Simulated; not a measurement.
# AgMgSb, a composed functional: a self-consistent calculation at fixed positions

Program: an electronic-structure code (development build), plane waves with its own PAW datasets. The cell matches entry 1543079 of the Crystallography Open Database, at 1.039 times its volume per atom.

## Input

Lengths are in Å, energies in eV and positions fractional. Keys for the starting density, mixing and convergence are left out.

```yaml
crystal:
  lattice:
    - [0.0, 3.39273779, 3.39273779]
    - [3.39273779, 0.0, 3.39273779]
    - [3.39273779, 3.39273779, 0.0]
  atoms:
    - { symbol: Ag, position: [0.25, 0.25, 0.25] }
    - { symbol: Mg, position: [0.5, 0.5, 0.5] }
    - { symbol: Sb, position: [0.0, 0.0, 0.0] }
kpoints:
  mp_grid: { grid: [5, 5, 5], shift: [0.0, 0.0, 0.0] }
magnetization:
  spin_polarized: false
scf:
  occupations: { method: fermi_dirac }
  lower_state_search: "off"
hamiltonian:
  pseudopotentials: { kind: paw }
  xc: { exchange: r2scan, correlation: pbe }
basis:
  ecutwfc: 500
```

## Result

- Free energy: -16029.1655 eV per cell, -5343.0552 eV per atom (its zero depends on the PAW datasets)
- Energy extrapolated to zero smearing: -16029.1558 eV per cell
- Valence electrons: 44
- k-points at the start of the run: 10
- Spin: not polarised

Electrons near each atom are the smooth valence density's integral over a sphere (radii in Å: Ag 1.40, Mg 1.40, Sb 1.40). The spheres may overlap, only waves up to 11 Å⁻¹ are summed, and the values aren't ionic charges.

| Atom | Electrons |
|---|---|
| Ag 1 | 18.06 |
| Mg 2 | 8.65 |
| Sb 3 | 13.06 |

Long-wave Fourier components of the smooth valence density, as the integral over the cell of the density times exp(-iG·r), in electrons:

| h k l | d, Å | Re | Im |
|---|---|---|---|
| 0 0 1 | 3.918 | 2.99 | -14.8 |
| 0 1 0 | 3.918 | 2.99 | -14.8 |
| 1 0 0 | 3.918 | 2.99 | -14.8 |
| 1 1 1 | 3.918 | 2.99 | 14.8 |
| 0 1 1 | 3.393 | 3.41 | 0.00 |
| 1 0 1 | 3.393 | 3.41 | 0.00 |
| 1 1 0 | 3.393 | 3.41 | 0.00 |
| 0 1 -1 | 2.399 | 23.8 | 0.00 |
| 1 0 -1 | 2.399 | 23.8 | 0.00 |
| 1 1 2 | 2.399 | 23.8 | 0.00 |
| 1 2 1 | 2.399 | 23.8 | 0.00 |
| 1 -1 0 | 2.399 | 23.8 | 0.00 |
| 2 1 1 | 2.399 | 23.8 | 0.00 |
| 0 1 2 | 2.046 | 0.12 | 8.56 |

This state isn't known to be the ground state.
